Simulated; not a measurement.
# YS6, PBE: a self-consistent calculation at fixed positions

Program: an electronic-structure code (development build), plane waves with its own PAW datasets. The cell is a known structure type with other elements put in, at an estimated volume. It was generated, and needn't be a real material.

## Input

Lengths are in Å, energies in eV and positions fractional. Keys for the starting density, mixing and convergence are left out.

```yaml
crystal:
  lattice:
    - [5.472467, 0.0, 0.0]
    - [0.0, 5.472467, 0.0]
    - [0.0, 0.0, 5.472467]
  atoms:
    - { symbol: "Y", position: [0.0, 0.0, 0.0] }
    - { symbol: S, position: [0.5, 0.5, 0.207] }
    - { symbol: S, position: [0.5, 0.5, 0.793] }
    - { symbol: S, position: [0.207, 0.5, 0.5] }
    - { symbol: S, position: [0.793, 0.5, 0.5] }
    - { symbol: S, position: [0.5, 0.207, 0.5] }
    - { symbol: S, position: [0.5, 0.793, 0.5] }
kpoints:
  mp_grid: { grid: [4, 4, 4], shift: [0.0, 0.0, 0.0] }
magnetization:
  spin_polarized: false
scf:
  occupations: { method: fermi_dirac }
  lower_state_search: "off"
hamiltonian:
  pseudopotentials: { kind: paw }
  xc: pbe
basis:
  ecutwfc: 420
```

## Result

- Free energy: -9250.5329 eV per cell, -1321.5047 eV per atom (its zero depends on the PAW datasets)
- Energy extrapolated to zero smearing: -9250.4046 eV per cell
- Valence electrons: 47
- k-points at the start of the run: 10
- Spin: not polarised

Electrons near each atom are the smooth valence density's integral over a sphere (radii in Å: Y 1.40, S 1.32). The spheres may overlap, only waves up to 11 Å⁻¹ are summed, and the values aren't ionic charges.

| Atom | Electrons |
|---|---|
| Y 1 | 8.55 |
| S 2 | 5.66 |
| S 3 | 5.66 |
| S 4 | 5.66 |
| S 5 | 5.66 |
| S 6 | 5.66 |
| S 7 | 5.66 |

Long-wave Fourier components of the smooth valence density, as its integral over the cell times exp(-iG·r), in electrons:

| h k l | d, Å | Re | Im |
|---|---|---|---|
| 0 0 1 | 5.473 | -7.91 | 0.00 |
| 0 1 0 | 5.473 | -7.91 | 0.00 |
| 1 0 0 | 5.473 | -7.91 | 0.00 |
| 0 1 1 | 3.870 | 9.70 | 0.00 |
| 0 1 -1 | 3.870 | 9.70 | 0.00 |
| 1 0 1 | 3.870 | 9.70 | 0.00 |
| 1 0 -1 | 3.870 | 9.70 | 0.00 |
| 1 1 0 | 3.870 | 9.70 | 0.00 |
| 1 -1 0 | 3.870 | 9.70 | 0.00 |
| 1 1 1 | 3.159 | 9.92 | 0.00 |
| 1 1 -1 | 3.159 | 9.92 | 0.00 |
| 1 -1 1 | 3.159 | 9.92 | 0.00 |
| 1 -1 -1 | 3.159 | 9.92 | 0.00 |
| 0 0 2 | 2.736 | 9.43 | 0.00 |

This state isn't known to be the ground state.
